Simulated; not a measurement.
# Eu6In12P12, PBE: a self-consistent calculation at fixed positions

Program: an electronic-structure code (development build), plane waves with its own PAW datasets. The cell is a slab in vacuum. It was generated, and needn't be a real material.

## Input

Lengths are in Å, energies in eV and positions fractional. Keys for the starting density, mixing and convergence are left out.

```yaml
crystal:
  lattice:
    - [18.240722, 0.0, 0.0]
    - [0.123126, 4.211502, 0.0]
    - [0.0, 0.0, 27.23615778]
  atoms:
    - { symbol: Eu, position: [0.997966, 0.538915, 0.41741533] }
    - { symbol: Eu, position: [0.994797, 0.083445, 0.54481758] }
    - { symbol: Eu, position: [0.994696, 0.517258, 0.68415939] }
    - { symbol: Eu, position: [0.505689, 0.549593, 0.41001302] }
    - { symbol: Eu, position: [0.495358, 0.050964, 0.54851696] }
    - { symbol: Eu, position: [0.527604, 0.469709, 0.68791486] }
    - { symbol: In, position: [0.17905, 0.561317, 0.32965189] }
    - { symbol: In, position: [0.15815, 0.09379, 0.45381486] }
    - { symbol: In, position: [0.169167, 0.498284, 0.58651908] }
    - { symbol: In, position: [0.658375, 0.050094, 0.37266344] }
    - { symbol: In, position: [0.664423, 0.56269, 0.5048692] }
    - { symbol: In, position: [0.686779, 0.048058, 0.63125535] }
    - { symbol: In, position: [0.335875, 0.581361, 0.31556866] }
    - { symbol: In, position: [0.329466, 0.082312, 0.46770992] }
    - { symbol: In, position: [0.341445, 0.60515, 0.57054214] }
    - { symbol: In, position: [0.827205, 0.06565, 0.37366746] }
    - { symbol: In, position: [0.861676, 0.573579, 0.49152728] }
    - { symbol: In, position: [0.865644, 0.050016, 0.63176588] }
    - { symbol: P, position: [0.116619, 0.072889, 0.36491532] }
    - { symbol: P, position: [0.109885, 0.577012, 0.49332868] }
    - { symbol: P, position: [0.121447, 0.02936, 0.62009046] }
    - { symbol: P, position: [0.604941, 0.619864, 0.32092319] }
    - { symbol: P, position: [0.634084, 0.086973, 0.46128889] }
    - { symbol: P, position: [0.625247, 0.527015, 0.59335619] }
    - { symbol: P, position: [0.396358, 0.078504, 0.36221357] }
    - { symbol: P, position: [0.400374, 0.578438, 0.50047396] }
    - { symbol: P, position: [0.394363, 0.022525, 0.63268185] }
    - { symbol: P, position: [0.898518, 0.60162, 0.31208514] }
    - { symbol: P, position: [0.903226, 0.028034, 0.46680957] }
    - { symbol: P, position: [0.904001, 0.548952, 0.59449228] }
kpoints:
  mp_grid: { grid: [1, 4, 1], shift: [0.5, 0.0, 0.0] }
magnetization:
  spin_polarized: false
scf:
  occupations: { method: fermi_dirac }
  lower_state_search: "off"
hamiltonian:
  pseudopotentials: { kind: paw }
  xc: pbe
efield:
  axis: 3
  dipole_correction: true
basis:
  ecutwfc: 420
```

## Result

- Free energy: -128801.7755 eV per cell, -4293.3925 eV per atom (its zero depends on the PAW datasets)
- Energy extrapolated to zero smearing: -128798.9391 eV per cell
- Valence electrons: 318
- k-points at the start of the run: 3
- Spin: not polarised

Electrons near each atom are the smooth valence density's integral over a sphere (radii in Å: Eu 1.40, In 1.40, P 1.39). The spheres may overlap, only waves up to 11 Å⁻¹ are summed, and the values aren't ionic charges.

| Atom | Electrons |
|---|---|
| Eu 1 | 14.70 |
| Eu 2 | 14.76 |
| Eu 3 | 14.68 |
| Eu 4 | 14.64 |
| Eu 5 | 14.69 |
| Eu 6 | 14.64 |
| In 7 | 11.42 |
| In 8 | 11.54 |
| In 9 | 11.51 |
| In 10 | 11.49 |
| In 11 | 11.55 |
| In 12 | 11.41 |
| In 13 | 11.36 |
| In 14 | 11.39 |
| In 15 | 11.63 |
| In 16 | 11.28 |
| In 17 | 11.71 |
| In 18 | 11.57 |
| P 19 | 4.45 |
| P 20 | 4.54 |
| P 21 | 4.47 |
| P 22 | 4.15 |
| P 23 | 4.58 |
| P 24 | 4.50 |
| P 25 | 4.26 |
| P 26 | 4.81 |
| P 27 | 4.21 |
| P 28 | 3.92 |
| P 29 | 4.87 |
| P 30 | 4.63 |

Long-wave Fourier components of the smooth valence density, as its integral over the cell times exp(-iG·r), in electrons:

| h k l | d, Å | Re | Im |
|---|---|---|---|
| 0 0 1 | 27.236 | -240 | -0.04 |
| 1 0 0 | 18.233 | 4.17 | 2.19 |
| 1 0 1 | 15.151 | -19.0 | 2.01 |
| 1 0 -1 | 15.151 | 9.36 | -4.97 |
| 0 0 2 | 13.618 | 76.6 | 1.04 |
| 1 0 2 | 10.911 | 13.6 | -5.15 |
| 1 0 -2 | 10.911 | -3.83 | 1.10 |
| 2 0 0 | 9.117 | 37.5 | 0.80 |
| 0 0 3 | 9.079 | 36.1 | -1.02 |
| 2 0 1 | 8.645 | -25.2 | 27.0 |
| 2 0 -1 | 8.645 | -27.4 | -30.0 |
| 1 0 3 | 8.127 | 9.80 | 6.78 |
| 1 0 -3 | 8.127 | -13.6 | 11.1 |
| 2 0 2 | 7.576 | 10.3 | -14.0 |

This state isn't known to be the ground state.
